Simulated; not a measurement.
# Ga2Pt2Mg2, PBEsol: a self-consistent calculation at fixed positions

Program: an electronic-structure code (development build), plane waves with its own PAW datasets. The cell is a known structure type with other elements put in, at an estimated volume, with no exact symmetry. It was generated, and needn't be a real material.

## Input

Lengths are in Å, energies in eV and positions fractional. Keys for the starting density, mixing and convergence are left out.

```yaml
crystal:
  lattice:
    - [4.2816444, 0.02302069, -0.07330737]
    - [-2.12088492, 3.77865025, -0.03318618]
    - [-0.09444596, -0.10389784, 5.80032334]
  atoms:
    - { symbol: Ga, position: [0.328328, 0.652291, 0.744566] }
    - { symbol: Ga, position: [0.650953, 0.336052, 0.245265] }
    - { symbol: Pt, position: [0.316355, 0.664832, 0.258621] }
    - { symbol: Pt, position: [0.657376, 0.315042, 0.750741] }
    - { symbol: Mg, position: [0.997199, 0.015537, 0.003325] }
    - { symbol: Mg, position: [0.01322, 0.014211, 0.510294] }
kpoints:
  mp_grid: { grid: [5, 5, 3], shift: [0.5, 0.0, 0.5] }
magnetization:
  spin_polarized: false
scf:
  occupations: { method: methfessel_paxton, width: 0.0212 }
  lower_state_search: "off"
hamiltonian:
  pseudopotentials: { kind: paw }
  xc: pbesol
basis:
  ecutwfc: 420
```

## Result

- Free energy: -36082.0858 eV per cell, -6013.6810 eV per atom (its zero depends on the PAW datasets)
- Energy extrapolated to zero smearing: -36082.0858 eV per cell
- Valence electrons: 82
- k-points at the start of the run: 38
- Spin: not polarised

Electrons near each atom are the smooth valence density's integral over a sphere (radii in Å: Ga 1.40, Pt 1.40, Mg 1.40). The spheres may overlap, only waves up to 11 Å⁻¹ are summed, and the values aren't ionic charges.

| Atom | Electrons |
|---|---|
| Ga 1 | 12.36 |
| Ga 2 | 12.34 |
| Pt 3 | 17.14 |
| Pt 4 | 17.16 |
| Mg 5 | 9.11 |
| Mg 6 | 9.14 |

Long-wave Fourier components of the smooth valence density, as its integral over the cell times exp(-iG·r), in electrons:

| h k l | d, Å | Re | Im |
|---|---|---|---|
| 0 0 1 | 5.795 | -0.81 | 0.41 |
| 0 1 0 | 3.788 | -7.32 | -2.64 |
| 1 0 0 | 3.742 | -7.47 | -2.25 |
| 1 -1 0 | 3.711 | -7.55 | 0.42 |
| 0 1 -1 | 3.224 | -4.51 | -2.21 |
| 1 0 -1 | 3.213 | 4.48 | 2.20 |
| 1 -1 -1 | 3.141 | -1.56 | -0.48 |
| 0 1 1 | 3.120 | 4.88 | -0.11 |
| 1 -1 1 | 3.110 | 2.12 | -0.10 |
| 1 0 1 | 3.079 | -3.60 | 1.53 |
| 0 0 2 | 2.897 | -24.9 | -1.10 |
| 1 0 -2 | 2.345 | 27.9 | 1.68 |
| 0 1 -2 | 2.343 | 29.0 | 0.66 |
| 1 -1 -2 | 2.296 | 28.2 | 2.33 |

This state isn't known to be the ground state.
